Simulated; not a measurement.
# Cu2La2Se2O2, PBE +U: a self-consistent calculation at fixed positions

Program: an electronic-structure code (development build), plane waves with its own PAW datasets. The cell is strained, with displaced atoms. It was generated, and needn't be a real material.

## Input

Lengths are in Å, energies in eV and positions fractional. Keys for the starting density, mixing and convergence are left out.

```yaml
crystal:
  lattice:
    - [4.104741, -0.12797, -0.092513]
    - [-0.12797, 4.07327, -0.093283]
    - [-0.200112, -0.201779, 8.456676]
  atoms:
    - { symbol: Cu, position: [0.255643, 0.747089, 0.497627] }
    - { symbol: Cu, position: [0.754847, 0.27093, 0.491675] }
    - { symbol: La, position: [0.262331, 0.225317, 0.138579] }
    - { symbol: La, position: [0.752138, 0.763547, 0.864064] }
    - { symbol: Se, position: [0.247351, 0.256192, 0.674802] }
    - { symbol: Se, position: [0.763147, 0.740402, 0.322377] }
    - { symbol: O, position: [0.242771, 0.761037, 0.990397] }
    - { symbol: O, position: [0.735286, 0.251071, 0.996438] }
kpoints:
  mp_grid: { grid: [5, 5, 2], shift: [0.0, 0.0, 0.0] }
magnetization:
  spin_polarized: true
scf:
  occupations: { method: fermi_dirac, width: 0.143 }
hamiltonian:
  pseudopotentials: { kind: paw }
  xc: pbe
  hubbard:
    projectors: all-electron-ortho-atomic
    sites: [{ species: Cu, l: d, u_eff: 6.92 }]
basis:
  ecutwfc: 420
```

## Result

- Free energy: -37833.2056 eV per cell, -4729.1507 eV per atom (its zero depends on the PAW datasets)
- Energy extrapolated to zero smearing: -37833.2055 eV per cell
- Valence electrons: 104
- k-points at the start of the run: 26
- Spin: collinear, with every site's spin moment under 0.01 μB

Electrons near each atom are the smooth valence density's integral over a sphere (radii in Å: Cu 1.40, La 1.40, Se 1.40, O 0.95). The spheres may overlap, only waves up to 11 Å⁻¹ are summed, and the values aren't ionic charges.

| Atom | Electrons |
|---|---|
| Cu 1 | 18.56 |
| Cu 2 | 18.56 |
| La 3 | 8.33 |
| La 4 | 8.38 |
| Se 5 | 15.17 |
| Se 6 | 15.20 |
| O 7 | 5.75 |
| O 8 | 5.73 |

Long-wave Fourier components of the smooth valence density, as its integral over the cell times exp(-iG·r), in electrons:

| h k l | d, Å | Re | Im |
|---|---|---|---|
| 0 0 1 | 8.443 | -26.1 | -0.94 |
| 0 0 2 | 4.221 | 25.9 | 2.85 |
| 1 0 0 | 4.095 | 0.54 | -0.03 |
| 0 1 0 | 4.064 | -1.93 | 0.16 |
| 1 0 -1 | 3.757 | -15.4 | 0.69 |
| 0 1 -1 | 3.734 | -8.88 | 0.06 |
| 1 0 1 | 3.616 | 13.5 | -0.05 |
| 0 1 1 | 3.594 | 17.0 | 0.22 |
| 1 0 -2 | 3.013 | 25.4 | -1.18 |
| 0 1 -2 | 3.002 | 23.3 | 0.59 |
| 1 -1 0 | 2.982 | -8.61 | -3.25 |
| 1 0 2 | 2.871 | -25.9 | 0.69 |
| 0 1 2 | 2.858 | -24.8 | -0.61 |
| 0 0 3 | 2.814 | -5.24 | -1.08 |

This state isn't known to be the ground state.
